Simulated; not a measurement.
# Nd6Ga6, r2SCAN: a self-consistent calculation at fixed positions

Program: an electronic-structure code (development build), plane waves with its own PAW datasets. The cell is strained, with displaced atoms. It was generated, and needn't be a real material.

## Input

Lengths are in Å, energies in eV and positions fractional. Keys for the starting density, mixing and convergence are left out.

```yaml
crystal:
  lattice:
    - [6.208756, 6.191209, -0.007739]
    - [6.204537, -6.186967, 0.018063]
    - [-0.003489, 0.008766, -4.16236]
  atoms:
    - { symbol: Nd, position: [0.685124, 0.981881, 0.720707] }
    - { symbol: Nd, position: [0.301784, 0.003955, 0.286175] }
    - { symbol: Nd, position: [0.965672, 0.702281, 0.201539] }
    - { symbol: Nd, position: [0.029481, 0.306812, 0.737093] }
    - { symbol: Nd, position: [0.338616, 0.713669, 0.71468] }
    - { symbol: Nd, position: [0.68924, 0.295775, 0.217549] }
    - { symbol: Ga, position: [0.386435, 0.267559, 0.725896] }
    - { symbol: Ga, position: [0.587734, 0.750731, 0.26221] }
    - { symbol: Ga, position: [0.316415, 0.43519, 0.306128] }
    - { symbol: Ga, position: [0.719802, 0.564311, 0.760612] }
    - { symbol: Ga, position: [0.067207, 0.944477, 0.743076] }
    - { symbol: Ga, position: [0.941623, 0.059086, 0.261201] }
kpoints:
  mp_grid: { grid: [2, 2, 4], shift: [0.0, 0.5, 0.5] }
magnetization:
  spin_polarized: false
scf:
  occupations: { method: fermi_dirac }
  lower_state_search: standard
hamiltonian:
  pseudopotentials: { kind: paw }
  xc: r2scan
basis:
  ecutwfc: 500
```

## Result

- Free energy: -66801.0695 eV per cell, -5566.7558 eV per atom (its zero depends on the PAW datasets)
- Energy extrapolated to zero smearing: -66800.0349 eV per cell
- Valence electrons: 162
- k-points at the start of the run: 8
- Spin: not polarised

Electrons near each atom are the smooth valence density's integral over a sphere (radii in Å: Nd 1.40, Ga 1.40). The spheres may overlap, only waves up to 11 Å⁻¹ are summed, and the values aren't ionic charges.

| Atom | Electrons |
|---|---|
| Nd 1 | 11.54 |
| Nd 2 | 11.57 |
| Nd 3 | 11.48 |
| Nd 4 | 11.51 |
| Nd 5 | 11.56 |
| Nd 6 | 11.50 |
| Ga 7 | 12.03 |
| Ga 8 | 12.02 |
| Ga 9 | 11.97 |
| Ga 10 | 11.88 |
| Ga 11 | 12.28 |
| Ga 12 | 12.27 |

Long-wave Fourier components of the smooth valence density, as the integral over the cell of the density times exp(-iG·r), in electrons:

| h k l | d, Å | Re | Im |
|---|---|---|---|
| 1 0 0 | 8.768 | -0.11 | -0.42 |
| 0 1 0 | 8.762 | 9.74 | 1.33 |
| 1 1 0 | 6.207 | 9.39 | -4.26 |
| 1 -1 0 | 6.189 | 20.9 | 0.90 |
| 2 0 0 | 4.384 | -3.34 | 5.62 |
| 0 2 0 | 4.381 | -2.91 | 5.67 |
| 0 0 1 | 4.162 | -8.56 | 0.97 |
| 2 1 0 | 3.925 | 24.0 | -3.15 |
| 1 2 0 | 3.924 | 27.2 | -3.23 |
| 2 -1 0 | 3.916 | 3.11 | -10.0 |
| 1 -2 0 | 3.915 | 0.74 | 3.80 |
| 0 1 -1 | 3.766 | -6.05 | 3.65 |
| 1 0 1 | 3.763 | 8.93 | 9.89 |
| 1 0 -1 | 3.758 | 1.81 | 7.34 |

This state isn't known to be the ground state. Spin polarisation was switched off, and a magnetic state may lie much lower.
